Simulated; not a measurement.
# Fe6Ge6Co, PBE: a self-consistent calculation at fixed positions

Program: an electronic-structure code (development build), plane waves with its own PAW datasets. The cell is a slab in vacuum. It was generated, and needn't be a real material.

## Input

Lengths are in Å, energies in eV and positions fractional. Keys for the starting density, mixing and convergence are left out.

```yaml
crystal:
  lattice:
    - [7.876559, 0.0, 0.0]
    - [0.093946, 5.008386, 0.0]
    - [0.0, 0.0, 15.178767]
  atoms:
    - { symbol: Fe, position: [0.247298, 0.854194, 0.207965] }
    - { symbol: Fe, position: [0.233861, 0.598825, 0.051449] }
    - { symbol: Fe, position: [0.269194, 0.35122, 0.188159] }
    - { symbol: Fe, position: [0.754601, 0.290352, 0.190625] }
    - { symbol: Fe, position: [0.744692, 0.54327, 0.046981] }
    - { symbol: Fe, position: [0.738475, 0.803785, 0.196361] }
    - { symbol: Ge, position: [0.994029, 0.550838, 0.13865] }
    - { symbol: Ge, position: [0.015263, 0.009658, 0.253095] }
    - { symbol: Co, position: [0.001064, 0.131073, 0.053581] }
    - { symbol: Ge, position: [0.358986, 0.076367, 0.047235] }
    - { symbol: Ge, position: [0.649985, 0.060805, 0.045317] }
    - { symbol: Ge, position: [0.515591, 0.599478, 0.145836] }
    - { symbol: Ge, position: [0.513622, 0.09094, 0.240715] }
kpoints:
  mp_grid: { grid: [3, 4, 1], shift: [0.5, 0.5, 0.0] }
magnetization:
  spin_polarized: false
scf:
  occupations: { method: fermi_dirac }
  lower_state_search: "off"
hamiltonian:
  pseudopotentials: { kind: paw }
  xc: pbe
basis:
  ecutwfc: 420
```

## Result

- Free energy: -57768.0341 eV per cell, -4443.6949 eV per atom (its zero depends on the PAW datasets)
- Energy extrapolated to zero smearing: -57767.5877 eV per cell
- Valence electrons: 197
- k-points at the start of the run: 6
- Spin: not polarised

Electrons near each atom are the smooth valence density's integral over a sphere (radii in Å: Fe 1.40, Ge 1.40, Co 1.39). The spheres may overlap, only waves up to 11 Å⁻¹ are summed, and the values aren't ionic charges.

| Atom | Electrons |
|---|---|
| Fe 1 | 15.96 |
| Fe 2 | 15.51 |
| Fe 3 | 15.83 |
| Fe 4 | 15.93 |
| Fe 5 | 15.61 |
| Fe 6 | 16.01 |
| Ge 7 | 13.26 |
| Ge 8 | 13.04 |
| Co 9 | 16.12 |
| Ge 10 | 12.94 |
| Ge 11 | 13.01 |
| Ge 12 | 13.35 |
| Ge 13 | 13.10 |

Long-wave Fourier components of the smooth valence density, as its integral over the cell times exp(-iG·r), in electrons:

| h k l | d, Å | Re | Im |
|---|---|---|---|
| 0 0 1 | 15.179 | 111 | -131 |
| 1 0 0 | 7.875 | -0.93 | 2.12 |
| 0 0 2 | 7.589 | -19.3 | -106 |
| 1 0 1 | 6.990 | 0.35 | 3.85 |
| 1 0 -1 | 6.990 | -0.97 | 1.30 |
| 1 0 2 | 5.465 | 5.44 | 2.59 |
| 1 0 -2 | 5.465 | 0.23 | 0.40 |
| 0 0 3 | 5.060 | -30.2 | -11.7 |
| 0 1 0 | 5.008 | 9.33 | -6.09 |
| 0 1 1 | 4.756 | -7.96 | -13.4 |
| 0 1 -1 | 4.756 | -5.21 | 4.70 |
| 1 1 0 | 4.263 | 0.83 | -3.77 |
| 1 0 3 | 4.257 | 6.19 | -6.34 |
| 1 0 -3 | 4.257 | 2.43 | 2.61 |

This state isn't known to be the ground state.
